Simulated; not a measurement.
# Sc2Fe2O6, r2SCAN: a self-consistent calculation at fixed positions

Program: an electronic-structure code (development build), plane waves with its own PAW datasets. The cell matches entry 4122825 of the Crystallography Open Database, at 1.031 times its volume per atom.

## Input

Lengths are in Å, energies in eV and positions fractional. Keys for the starting density, mixing and convergence are left out.

```yaml
crystal:
  lattice:
    - [2.625328, 4.547201, 0.0]
    - [-2.625328, 4.547201, 0.0]
    - [0.0, -3.031464, 4.693572]
  atoms:
    - { symbol: Sc, position: [0.2105, 0.2105, 0.6315] }
    - { symbol: Sc, position: [0.7105, 0.7105, 0.1315] }
    - { symbol: Fe, position: [0.0, 0.0, 0.0] }
    - { symbol: Fe, position: [0.5, 0.5, 0.5] }
    - { symbol: O, position: [0.1205, 0.3997, 0.3135] }
    - { symbol: O, position: [0.7933, 0.1205, 0.3135] }
    - { symbol: O, position: [0.3997, 0.7933, 0.3135] }
    - { symbol: O, position: [0.2933, 0.8997, 0.8135] }
    - { symbol: O, position: [0.8997, 0.6205, 0.8135] }
    - { symbol: O, position: [0.6205, 0.2933, 0.8135] }
kpoints:
  mp_grid: { grid: [4, 4, 4], shift: [0.0, 0.0, 0.0] }
magnetization:
  spin_polarized: false
scf:
  occupations: { method: fermi_dirac }
  lower_state_search: "off"
hamiltonian:
  pseudopotentials: { kind: paw }
  xc: r2scan
basis:
  ecutwfc: 500
```

## Result

- Free energy: -16672.1312 eV per cell, -1667.2131 eV per atom (its zero depends on the PAW datasets)
- Energy extrapolated to zero smearing: -16671.9355 eV per cell
- Valence electrons: 90
- k-points at the start of the run: 13
- Spin: not polarised

Electrons near each atom are the smooth valence density's integral over a sphere (radii in Å: Sc 1.40, Fe 1.40, O 0.95). The spheres may overlap, only waves up to 11 Å⁻¹ are summed, and the values aren't ionic charges.

| Atom | Electrons |
|---|---|
| Sc 1 | 9.92 |
| Sc 2 | 9.92 |
| Fe 3 | 15.83 |
| Fe 4 | 15.83 |
| O 5 | 5.71 |
| O 6 | 5.71 |
| O 7 | 5.71 |
| O 8 | 5.71 |
| O 9 | 5.71 |
| O 10 | 5.71 |

Long-wave Fourier components of the smooth valence density, as its integral over the cell times exp(-iG·r), in electrons:

| h k l | d, Å | Re | Im |
|---|---|---|---|
| 1 0 -1 | 3.820 | 14.4 | 10.1 |
| 0 1 -1 | 3.820 | 14.4 | 10.1 |
| 1 1 0 | 3.820 | 14.4 | -10.1 |
| 1 0 1 | 2.784 | 24.9 | 9.46 |
| 0 1 1 | 2.784 | 24.9 | 9.46 |
| 1 1 -2 | 2.784 | 24.9 | -9.46 |
| 1 -1 0 | 2.625 | 20.2 | 0.00 |
| 2 1 -1 | 2.625 | 20.2 | 0.00 |
| 1 2 -1 | 2.625 | 20.2 | 0.00 |
| 0 0 2 | 2.347 | 3.10 | 5.91 |
| 1 -1 1 | 2.291 | 16.5 | -6.94 |
| 1 -1 -1 | 2.291 | -16.5 | -6.94 |
| 2 1 0 | 2.291 | -16.5 | 6.94 |
| 2 1 -2 | 2.291 | 16.5 | 6.94 |

This state isn't known to be the ground state.
